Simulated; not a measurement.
# O8Cu4Sr4, PBE +U: a self-consistent calculation at fixed positions

Program: an electronic-structure code (development build), plane waves with its own PAW datasets. The cell matches entry 1525982 of the Crystallography Open Database, at 0.982 times its volume per atom.

## Input

Lengths are in Å, energies in eV and positions fractional. Keys for the starting density, mixing and convergence are left out.

```yaml
crystal:
  lattice:
    - [1.77522163, 8.11025805, 0.0]
    - [1.77522163, -8.11025805, 0.0]
    - [0.0, 0.0, -7.72112072]
  atoms:
    - { symbol: O, position: [0.942, 0.058, 0.375] }
    - { symbol: O, position: [0.942, 0.058, 0.875] }
    - { symbol: O, position: [0.058, 0.942, 0.125] }
    - { symbol: O, position: [0.058, 0.942, 0.625] }
    - { symbol: O, position: [0.181, 0.819, 0.375] }
    - { symbol: O, position: [0.181, 0.819, 0.875] }
    - { symbol: O, position: [0.819, 0.181, 0.125] }
    - { symbol: O, position: [0.819, 0.181, 0.625] }
    - { symbol: Cu, position: [0.062, 0.938, 0.375], spin: 1.0 }
    - { symbol: Cu, position: [0.062, 0.938, 0.875], spin: 1.0 }
    - { symbol: Cu, position: [0.938, 0.062, 0.125], spin: 1.0 }
    - { symbol: Cu, position: [0.938, 0.062, 0.625], spin: 1.0 }
    - { symbol: Sr, position: [0.32, 0.68, 0.375] }
    - { symbol: Sr, position: [0.32, 0.68, 0.875] }
    - { symbol: Sr, position: [0.68, 0.32, 0.125] }
    - { symbol: Sr, position: [0.68, 0.32, 0.625] }
kpoints:
  mp_grid: { grid: [5, 5, 3], shift: [0.5, 0.5, 0.5] }
magnetization:
  spin_polarized: true
scf:
  occupations: { method: gaussian, width: 0.0131 }
hamiltonian:
  pseudopotentials: { kind: paw }
  xc: pbe
  hubbard:
    projectors: all-electron-ortho-atomic
    sites: [{ species: Cu, l: d, u_eff: 2.27 }]
basis:
  ecutwfc: 420
```

## Result

- Free energy: -45221.7384 eV per cell, -2826.3586 eV per atom (its zero depends on the PAW datasets)
- Energy extrapolated to zero smearing: -45221.7384 eV per cell
- Valence electrons: 164
- k-points at the start of the run: 38 (the crystal's symmetry wasn't imposed)
- Spin: collinear
- Total spin moment of the cell: about 0.0 μB

Electrons near each atom are the smooth valence density's integral over a sphere (radii in Å: O 0.95, Cu 1.40, Sr 1.40). The spheres may overlap, only waves up to 11 Å⁻¹ are summed, and the values aren't ionic charges. The spin moments are the program's own, from other spheres that don't overlap.

| Atom | Electrons | Spin moment, μB |
|---|---|---|
| O 1 | 5.65 | 0.07 |
| O 2 | 5.65 | -0.07 |
| O 3 | 5.65 | 0.07 |
| O 4 | 5.65 | -0.07 |
| O 5 | 5.69 | 0.06 |
| O 6 | 5.69 | -0.06 |
| O 7 | 5.69 | 0.06 |
| O 8 | 5.69 | -0.06 |
| Cu 9 | 19.18 | 0.45 |
| Cu 10 | 19.18 | -0.45 |
| Cu 11 | 19.18 | 0.45 |
| Cu 12 | 19.18 | -0.45 |
| Sr 13 | 8.22 | 0.00 |
| Sr 14 | 8.22 | 0.00 |
| Sr 15 | 8.22 | 0.00 |
| Sr 16 | 8.22 | 0.00 |

Long-wave Fourier components of the smooth valence density, as its integral over the cell times exp(-iG·r), in electrons:

| h k l | d, Å | Re | Im |
|---|---|---|---|
| 1 -1 0 | 8.110 | 31.7 | 0.00 |
| 2 -2 0 | 4.055 | -4.97 | 0.00 |
| 1 -1 2 | 3.486 | 28.1 | 0.00 |
| 1 -1 -2 | 3.486 | -28.1 | 0.00 |
| 0 1 0 | 3.468 | 73.8 | 0.00 |
| 1 0 0 | 3.468 | 73.8 | 0.00 |
| 1 -2 0 | 2.968 | 31.0 | 0.00 |
| 2 -1 0 | 2.968 | 31.0 | 0.00 |
| 2 -2 2 | 2.796 | 38.5 | 0.00 |
| 2 -2 -2 | 2.796 | -38.5 | 0.00 |
| 3 -3 0 | 2.703 | -19.1 | 0.00 |
| 0 1 2 | 2.580 | -43.4 | 0.00 |
| 0 1 -2 | 2.580 | 43.4 | 0.00 |
| 1 0 2 | 2.580 | 43.4 | 0.00 |

This state isn't known to be the ground state.
